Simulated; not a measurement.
# KNbO3, a composed functional: a self-consistent calculation at fixed positions

Program: an electronic-structure code (development build), plane waves with its own PAW datasets. The cell is a known structure type with other elements put in, at an estimated volume. It was generated, and needn't be a real material.

## Input

Lengths are in Å, energies in eV and positions fractional. Keys for the starting density, mixing and convergence are left out.

```yaml
crystal:
  lattice:
    - [3.954959, 0.0, 0.0]
    - [0.0, 3.954959, 0.0]
    - [0.0, 0.0, 3.954959]
  atoms:
    - { symbol: K, position: [0.0, 0.0, 0.0] }
    - { symbol: Nb, position: [0.5, 0.5, 0.5] }
    - { symbol: O, position: [0.5, 0.5, 0.0] }
    - { symbol: O, position: [0.0, 0.5, 0.5] }
    - { symbol: O, position: [0.5, 0.0, 0.5] }
kpoints:
  mp_grid: { grid: [3, 3, 3], shift: [0, 0, 0] }
magnetization:
  spin_polarized: false
scf:
  occupations: { method: fermi_dirac, width: 0.0718 }
hamiltonian:
  pseudopotentials: { kind: paw }
  xc:
    exchange: pbe
    correlation: pbe
    exx: { coeff: 0.352, omega: 0.214 }
basis:
  ecutwfc: 420
```

## Result

The hybrid ran on the mesh above. Its free energy and density were then corrected to a 5×5×5 mesh, by adding the change that a PBE run showed between the two meshes.

- Free energy: -7800.9215 eV per cell, -1560.1843 eV per atom (its zero depends on the PAW datasets)
- Valence electrons: 40
- k-points at the start of the run: 4
- Spin: not polarised

Electrons near each atom are the smooth valence density's integral over a sphere (radii in Å: K 1.40, Nb 1.40, O 0.95). The spheres may overlap, only waves up to 11 Å⁻¹ are summed, and the values aren't ionic charges.

| Atom | Electrons |
|---|---|
| K 1 | 7.95 |
| Nb 2 | 11.96 |
| O 3 | 5.84 |
| O 4 | 5.84 |
| O 5 | 5.84 |

Long-wave Fourier components of the smooth valence density, as its integral over the cell times exp(-iG·r), in electrons:

| h k l | d, Å | Re | Im |
|---|---|---|---|
| 0 0 1 | 3.955 | -7.25 | 0.00 |
| 0 1 0 | 3.955 | -7.25 | 0.00 |
| 1 0 0 | 3.955 | -7.25 | 0.00 |
| 0 1 1 | 2.797 | 6.39 | 0.00 |
| 0 1 -1 | 2.797 | 6.39 | 0.00 |
| 1 0 1 | 2.797 | 6.39 | 0.00 |
| 1 0 -1 | 2.797 | 6.39 | 0.00 |
| 1 1 0 | 2.797 | 6.39 | 0.00 |
| 1 -1 0 | 2.797 | 6.39 | 0.00 |
| 1 1 1 | 2.283 | 9.89 | 0.00 |
| 1 1 -1 | 2.283 | 9.89 | 0.00 |
| 1 -1 1 | 2.283 | 9.89 | 0.00 |
| 1 -1 -1 | 2.283 | 9.89 | 0.00 |
| 0 0 2 | 1.978 | 15.6 | 0.00 |

This state isn't known to be the ground state.
